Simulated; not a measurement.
# S2, PBE: a self-consistent calculation at fixed positions

Program: an electronic-structure code (development build), plane waves with its own PAW datasets. The system is an isolated atom, molecule or cluster in a periodic box.

## Input

Lengths are in Å, energies in eV and positions fractional. Keys for the starting density, mixing and convergence are left out.

```yaml
crystal:
  lattice:
    - [9.094824, 0.0, 0.0]
    - [0.0, 7.2132, 0.0]
    - [0.0, 0.0, 9.740238]
  atoms:
    - { symbol: S, position: [0.158794, 0.613363, 0.979881] }
    - { symbol: S, position: [0.931966, 0.550302, 0.79957] }
kpoints:
  mp_grid: { grid: [1, 1, 1], shift: [0.0, 0.0, 0.0] }
magnetization:
  spin_polarized: false
scf:
  occupations: { method: fermi_dirac }
  lower_state_search: "off"
hamiltonian:
  pseudopotentials: { kind: paw }
  xc: pbe
basis:
  ecutwfc: 420
```

## Result

- Free energy: -1799.4584 eV per cell, -899.7292 eV per atom (its zero depends on the PAW datasets)
- Energy extrapolated to zero smearing: -1799.3193 eV per cell
- Valence electrons: 12
- k-points at the start of the run: 1
- Spin: not polarised

Electrons near each atom are the smooth valence density's integral over a sphere (radii in Å: S 1.32). The spheres may overlap, only waves up to 11 Å⁻¹ are summed, and the values aren't ionic charges.

| Atom | Electrons |
|---|---|
| S 1 | 4.70 |
| S 2 | 4.70 |

Long-wave Fourier components of the smooth valence density, as its integral over the cell times exp(-iG·r), in electrons:

| h k l | d, Å | Re | Im |
|---|---|---|---|
| 0 0 1 | 9.740 | 7.17 | 5.95 |
| 1 0 0 | 9.095 | 7.95 | -2.33 |
| 0 1 0 | 7.213 | -8.71 | 4.92 |
| 1 0 1 | 6.647 | 2.77 | 1.20 |
| 1 0 -1 | 6.647 | 5.47 | -8.12 |
| 0 1 1 | 5.797 | -6.71 | -1.21 |
| 0 1 -1 | 5.797 | -3.11 | 8.16 |
| 1 1 0 | 5.652 | -4.02 | 4.13 |
| 1 -1 0 | 5.652 | -7.85 | -1.83 |
| 1 1 1 | 4.888 | -0.92 | 0.10 |
| 1 1 -1 | 4.888 | -0.63 | 7.94 |
| 1 -1 1 | 4.888 | -2.47 | -3.26 |
| 1 -1 -1 | 4.888 | -7.54 | 3.77 |
| 0 0 2 | 4.870 | 0.68 | 3.63 |

This state isn't known to be the ground state.
